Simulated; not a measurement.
# Pb2Bi2Cl2O3, PBE: a self-consistent calculation at fixed positions

Program: an electronic-structure code (development build), plane waves with its own PAW datasets. The cell is a crystal's, with a point defect. It was generated, and needn't be a real material.

## Input

Lengths are in Å, energies in eV and positions fractional. Keys for the starting density, mixing and convergence are left out.

```yaml
crystal:
  lattice:
    - [-5.540549, 0.039953, 0.066393]
    - [0.039584, -5.490182, 0.022955]
    - [2.696973, -0.045556, 6.095704]
  atoms:
    - { symbol: Pb, position: [0.401639, 0.733622, 0.782797] }
    - { symbol: Pb, position: [0.618194, 0.250559, 0.23378] }
    - { symbol: Bi, position: [0.104668, 0.762279, 0.182373] }
    - { symbol: Bi, position: [0.904505, 0.24211, 0.826971] }
    - { symbol: Cl, position: [0.750954, 0.74722, 0.500713] }
    - { symbol: Cl, position: [0.243669, 0.260298, 0.494146] }
    - { symbol: O, position: [0.760006, 0.016179, 0.001536] }
    - { symbol: O, position: [0.262056, 0.001534, 0.993812] }
    - { symbol: O, position: [0.756583, 0.509295, 0.988457] }
kpoints:
  mp_grid: { grid: [4, 4, 3], shift: [0.5, 0.5, 0.5] }
magnetization:
  spin_polarized: false
scf:
  occupations: { method: fermi_dirac }
  lower_state_search: "off"
hamiltonian:
  pseudopotentials: { kind: paw }
  xc: pbe
basis:
  ecutwfc: 420
```

## Result

- Free energy: -52468.3967 eV per cell, -5829.8219 eV per atom (its zero depends on the PAW datasets)
- Energy extrapolated to zero smearing: -52468.3870 eV per cell
- Valence electrons: 90
- k-points at the start of the run: 24
- Spin: not polarised

Electrons near each atom are the smooth valence density's integral over a sphere (radii in Å: Pb 1.40, Bi 1.40, Cl 1.28, O 0.95). The spheres may overlap, only waves up to 11 Å⁻¹ are summed, and the values aren't ionic charges.

| Atom | Electrons |
|---|---|
| Pb 1 | 11.90 |
| Pb 2 | 11.86 |
| Bi 3 | 12.71 |
| Bi 4 | 12.86 |
| Cl 5 | 6.19 |
| Cl 6 | 6.19 |
| O 7 | 5.70 |
| O 8 | 5.64 |
| O 9 | 5.66 |

Long-wave Fourier components of the smooth valence density, as its integral over the cell times exp(-iG·r), in electrons:

| h k l | d, Å | Re | Im |
|---|---|---|---|
| 0 0 1 | 6.127 | 19.4 | -0.11 |
| 0 1 0 | 5.490 | 5.28 | -0.36 |
| 1 0 0 | 5.093 | 2.25 | 5.87 |
| 1 0 -1 | 5.002 | 4.51 | 5.53 |
| 0 1 1 | 4.106 | 4.94 | -1.24 |
| 0 1 -1 | 4.071 | 6.68 | 1.53 |
| 1 -1 0 | 3.752 | -12.2 | -3.22 |
| 1 -1 -1 | 3.729 | 12.6 | -5.69 |
| 1 1 0 | 3.716 | 15.0 | -5.56 |
| 1 1 -1 | 3.667 | -10.9 | -5.37 |
| 1 0 1 | 3.326 | 4.86 | 3.88 |
| 1 0 -2 | 3.251 | 8.46 | 4.96 |
| 0 0 2 | 3.064 | -3.40 | 3.21 |
| 1 -1 1 | 2.847 | -33.5 | -1.97 |

This state isn't known to be the ground state.
